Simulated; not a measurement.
# Zr4O8, a composed functional: a self-consistent calculation at fixed positions

Program: an electronic-structure code (development build), plane waves with its own PAW datasets. The cell matches entry 2108451 of the Crystallography Open Database, at 0.977 times its volume per atom.

## Input

Lengths are in Å, energies in eV and positions fractional. Keys for the starting density, mixing and convergence are left out.

```yaml
crystal:
  lattice:
    - [5.10236965, 0.0, 0.0]
    - [0.0, 5.16850545, 0.0]
    - [-0.8399098, 0.0, 5.20154854]
  atoms:
    - { symbol: Zr, position: [0.2751, 0.0386, 0.209] }
    - { symbol: Zr, position: [0.7249, 0.5386, 0.291] }
    - { symbol: Zr, position: [0.7249, 0.9614, 0.791] }
    - { symbol: Zr, position: [0.2751, 0.4614, 0.709] }
    - { symbol: O, position: [0.0734, 0.3354, 0.3421] }
    - { symbol: O, position: [0.9266, 0.8354, 0.1579] }
    - { symbol: O, position: [0.9266, 0.6646, 0.6579] }
    - { symbol: O, position: [0.0734, 0.1646, 0.8421] }
    - { symbol: O, position: [0.4506, 0.7581, 0.4795] }
    - { symbol: O, position: [0.5494, 0.2581, 0.0205] }
    - { symbol: O, position: [0.5494, 0.2419, 0.5205] }
    - { symbol: O, position: [0.4506, 0.7419, 0.9795] }
kpoints:
  mp_grid: { grid: [4, 4, 4], shift: [0.0, 0.5, 0.5] }
magnetization:
  spin_polarized: false
scf:
  occupations: { method: fermi_dirac }
  lower_state_search: "off"
hamiltonian:
  pseudopotentials: { kind: paw }
  xc:
    exchange: { pbe: { weight: 1.0, kappa: 0.938, mu: 0.2716 } }
    correlation: pbe
basis:
  ecutwfc: 420
```

## Result

- Free energy: -21471.2448 eV per cell, -1789.2704 eV per atom (its zero depends on the PAW datasets)
- Energy extrapolated to zero smearing: -21471.2448 eV per cell
- Valence electrons: 96
- k-points at the start of the run: 16
- Spin: not polarised

Electrons near each atom are the smooth valence density's integral over a sphere (radii in Å: Zr 1.40, O 0.95). The spheres may overlap, only waves up to 11 Å⁻¹ are summed, and the values aren't ionic charges.

| Atom | Electrons |
|---|---|
| Zr 1 | 10.42 |
| Zr 2 | 10.42 |
| Zr 3 | 10.42 |
| Zr 4 | 10.42 |
| O 5 | 5.84 |
| O 6 | 5.84 |
| O 7 | 5.84 |
| O 8 | 5.84 |
| O 9 | 5.82 |
| O 10 | 5.82 |
| O 11 | 5.82 |
| O 12 | 5.82 |

Long-wave Fourier components of the smooth valence density, as its integral over the cell times exp(-iG·r), in electrons:

| h k l | d, Å | Re | Im |
|---|---|---|---|
| 1 0 0 | 5.037 | -6.69 | 0.00 |
| 0 1 1 | 3.666 | 11.7 | 0.00 |
| 0 1 -1 | 3.666 | 11.7 | 0.00 |
| 1 1 0 | 3.607 | -8.21 | 0.00 |
| 1 -1 0 | 3.607 | 8.21 | 0.00 |
| 1 1 -1 | 3.137 | 23.9 | 0.00 |
| 1 -1 -1 | 3.137 | 23.9 | 0.00 |
| 1 1 1 | 2.817 | -12.5 | 0.00 |
| 1 -1 1 | 2.817 | -12.5 | 0.00 |
| 0 0 2 | 2.601 | -7.95 | 0.00 |
| 0 2 0 | 2.584 | -6.93 | 0.00 |
| 2 0 0 | 2.519 | 4.81 | 0.00 |
| 1 0 -2 | 2.478 | -16.4 | 0.00 |
| 0 1 2 | 2.323 | 5.91 | 0.00 |

This state isn't known to be the ground state.
